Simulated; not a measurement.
# NaIO2, PBE with spin-orbit coupling: a self-consistent calculation at fixed positions

Program: an electronic-structure code (development build), plane waves with its own PAW datasets. The cell is a known structure type with other elements put in, at an estimated volume. It was generated, and needn't be a real material.

## Input

Lengths are in Å, energies in eV and positions fractional. Keys for the starting density, mixing and convergence are left out.

```yaml
crystal:
  lattice:
    - [1.677008, 2.904662, 0.0]
    - [-1.677008, 2.904662, 0.0]
    - [0.0, -1.936441, 6.190347]
  atoms:
    - { symbol: Na, position: [0.0, 0.0, 0.0] }
    - { symbol: I, position: [0.5, 0.5, 0.5] }
    - { symbol: O, position: [0.228, 0.228, 0.684] }
    - { symbol: O, position: [0.772, 0.772, 0.316] }
kpoints:
  mp_grid: { grid: [6, 6, 3], shift: [0.0, 0.0, 0.0] }
magnetization:
  noncollinear: true
  spin_orbit: true
scf:
  occupations: { method: fermi_dirac }
hamiltonian:
  pseudopotentials: { kind: paw_fr }
  xc: pbe
basis:
  ecutwfc: 420
```

## Result

- Free energy: -10132.3815 eV per cell, -2533.0954 eV per atom (its zero depends on the PAW datasets)
- Energy extrapolated to zero smearing: -10132.3471 eV per cell
- Valence electrons: 38
- k-points at the start of the run: 34
- Spin: spinor wavefunctions, with every site's spin moment under 0.01 μB

Electrons near each atom are the smooth valence density's integral over a sphere (radii in Å: Na 1.40, I 1.40, O 0.95). The spheres may overlap, only waves up to 11 Å⁻¹ are summed, and the values aren't ionic charges.

| Atom | Electrons |
|---|---|
| Na 1 | 8.20 |
| I 2 | 15.12 |
| O 3 | 5.60 |
| O 4 | 5.60 |

Long-wave Fourier components of the smooth valence density, as its integral over the cell times exp(-iG·r), in electrons:

| h k l | d, Å | Re | Im |
|---|---|---|---|
| 0 0 1 | 6.190 | -11.0 | 0.00 |
| 0 0 2 | 3.095 | 10.6 | 0.00 |
| 0 1 0 | 2.870 | -1.94 | 0.00 |
| 1 0 0 | 2.870 | -1.94 | 0.00 |
| 1 1 -1 | 2.870 | -1.94 | 0.00 |
| 0 1 -1 | 2.772 | 7.68 | 0.00 |
| 1 0 -1 | 2.772 | 7.68 | 0.00 |
| 1 1 0 | 2.772 | 7.68 | 0.00 |
| 0 1 1 | 2.462 | 20.9 | 0.00 |
| 1 0 1 | 2.462 | 20.9 | 0.00 |
| 1 1 -2 | 2.462 | 20.9 | 0.00 |
| 0 1 -2 | 2.288 | 2.65 | 0.00 |
| 1 0 -2 | 2.288 | 2.65 | 0.00 |
| 1 1 1 | 2.288 | 2.65 | 0.00 |

This state isn't known to be the ground state.
